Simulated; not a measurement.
# La2Cu2Si2, PBE: a self-consistent calculation at fixed positions

Program: an electronic-structure code (development build), plane waves with its own PAW datasets. The cell matches entry 1542213 of the Crystallography Open Database, at 0.972 times its volume per atom.

## Input

Lengths are in Å, energies in eV and positions fractional. Keys for the starting density, mixing and convergence are left out.

```yaml
crystal:
  lattice:
    - [4.224929, 0.0, 0.0]
    - [-2.112465, 3.658898, 0.0]
    - [0.0, 0.0, 8.077391]
  atoms:
    - { symbol: La, position: [0.0, 0.0, 0.0] }
    - { symbol: La, position: [0.0, 0.0, 0.5] }
    - { symbol: Cu, position: [0.3333, 0.6667, 0.25] }
    - { symbol: Cu, position: [0.6666, 0.3333, 0.75] }
    - { symbol: Si, position: [0.3333, 0.6667, 0.75] }
    - { symbol: Si, position: [0.6666, 0.3333, 0.25] }
kpoints:
  mp_grid: { grid: [5, 5, 3], shift: [0.0, 0.0, 0.5] }
magnetization:
  spin_polarized: false
scf:
  occupations: { method: methfessel_paxton, width: 0.0698 }
  lower_state_search: "off"
hamiltonian:
  pseudopotentials: { kind: paw }
  xc: pbe
basis:
  ecutwfc: 420
```

## Result

- Free energy: -27025.8115 eV per cell, -4504.3019 eV per atom (its zero depends on the PAW datasets)
- Energy extrapolated to zero smearing: -27025.8106 eV per cell
- Valence electrons: 68
- k-points at the start of the run: 18
- Spin: not polarised

Electrons near each atom are the smooth valence density's integral over a sphere (radii in Å: La 1.40, Cu 1.40, Si 1.40). The spheres may overlap, only waves up to 11 Å⁻¹ are summed, and the values aren't ionic charges.

| Atom | Electrons |
|---|---|
| La 1 | 8.26 |
| La 2 | 8.26 |
| Cu 3 | 18.66 |
| Cu 4 | 18.66 |
| Si 5 | 3.46 |
| Si 6 | 3.46 |

Long-wave Fourier components of the smooth valence density, as its integral over the cell times exp(-iG·r), in electrons:

| h k l | d, Å | Re | Im |
|---|---|---|---|
| 0 0 2 | 4.039 | -24.6 | 0.00 |
| 0 1 0 | 3.659 | -6.80 | 0.00 |
| 1 0 0 | 3.659 | -6.81 | -0.01 |
| 1 -1 0 | 3.659 | -6.81 | -0.01 |
| 0 1 1 | 3.333 | 23.8 | 0.00 |
| 0 1 -1 | 3.333 | -23.8 | 0.00 |
| 1 0 1 | 3.333 | -23.8 | -0.01 |
| 1 0 -1 | 3.333 | 23.8 | 0.01 |
| 1 -1 1 | 3.333 | 23.8 | 0.01 |
| 1 -1 -1 | 3.333 | -23.8 | -0.01 |
| 0 1 2 | 2.712 | 21.2 | 0.00 |
| 0 1 -2 | 2.712 | 21.2 | 0.00 |
| 1 0 2 | 2.712 | 21.2 | 0.00 |
| 1 0 -2 | 2.712 | 21.2 | 0.00 |

This state isn't known to be the ground state.
